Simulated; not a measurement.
# B2La5N6, r2SCAN: a self-consistent calculation at fixed positions

Program: an electronic-structure code (development build), plane waves with its own PAW datasets. The cell is strained, with displaced atoms. It was generated, and needn't be a real material.

## Input

Lengths are in Å, energies in eV and positions fractional. Keys for the starting density, mixing and convergence are left out.

```yaml
crystal:
  lattice:
    - [0.016487, 3.76659, -0.006575]
    - [6.405864, -1.855122, 0.009874]
    - [2.549281, 0.02683, -8.936901]
  atoms:
    - { symbol: B, position: [0.005929, 0.89428, 0.594213] }
    - { symbol: B, position: [0.034517, 0.108789, 0.381543] }
    - { symbol: La, position: [0.360945, 0.779914, 0.361582] }
    - { symbol: La, position: [0.640588, 0.263512, 0.63358] }
    - { symbol: La, position: [0.347725, 0.609234, 0.813445] }
    - { symbol: La, position: [0.710985, 0.382554, 0.181736] }
    - { symbol: "N", position: [0.017667, 0.070334, 0.242919] }
    - { symbol: "N", position: [0.956343, 0.958403, 0.745374] }
    - { symbol: "N", position: [0.310589, 0.670717, 0.079918] }
    - { symbol: "N", position: [0.598174, 0.296737, 0.933348] }
    - { symbol: La, position: [0.02526, 0.993639, 0.987963] }
    - { symbol: "N", position: [0.14479, 0.354863, 0.403879] }
    - { symbol: "N", position: [0.876045, 0.640313, 0.595317] }
kpoints:
  mp_grid: { grid: [5, 3, 2], shift: [0.0, 0.5, 0.5] }
magnetization:
  spin_polarized: false
scf:
  occupations: { method: fermi_dirac }
  lower_state_search: "off"
hamiltonian:
  pseudopotentials: { kind: paw }
  xc: r2scan
basis:
  ecutwfc: 500
```

## Result

- Free energy: -33962.8611 eV per cell, -2612.5278 eV per atom (its zero depends on the PAW datasets)
- Energy extrapolated to zero smearing: -33962.8373 eV per cell
- Valence electrons: 91
- k-points at the start of the run: 15
- Spin: not polarised

Electrons near each atom are the smooth valence density's integral over a sphere (radii in Å: B 1.15, La 1.40, N 1.02). The spheres may overlap, only waves up to 11 Å⁻¹ are summed, and the values aren't ionic charges.

| Atom | Electrons |
|---|---|
| B 1 | 3.17 |
| B 2 | 3.74 |
| La 3 | 8.19 |
| La 4 | 8.23 |
| La 5 | 8.21 |
| La 6 | 8.25 |
| N 7 | 5.15 |
| N 8 | 4.94 |
| N 9 | 4.72 |
| N 10 | 4.75 |
| La 11 | 8.30 |
| N 12 | 4.83 |
| N 13 | 4.92 |

Long-wave Fourier components of the smooth valence density, as the integral over the cell of the density times exp(-iG·r), in electrons:

| h k l | d, Å | Re | Im |
|---|---|---|---|
| 0 0 1 | 8.940 | 1.28 | -0.07 |
| 0 1 0 | 6.170 | -0.33 | -1.46 |
| 0 1 1 | 5.885 | -1.67 | -1.09 |
| 0 1 -1 | 4.532 | 4.08 | 0.21 |
| 0 0 2 | 4.470 | -3.22 | -0.28 |
| 0 1 2 | 4.207 | -2.12 | 3.32 |
| 1 0 0 | 3.610 | 5.77 | -1.59 |
| 1 -1 0 | 3.595 | 1.90 | -1.39 |
| 1 0 1 | 3.449 | -8.72 | -2.89 |
| 1 -1 -1 | 3.427 | -3.05 | -3.47 |
| 1 0 -1 | 3.255 | 1.73 | 0.73 |
| 1 -1 1 | 3.251 | 7.73 | 2.48 |
| 0 1 -2 | 3.225 | 0.06 | -2.15 |
| 0 2 1 | 3.198 | 10.8 | -0.85 |

This state isn't known to be the ground state.
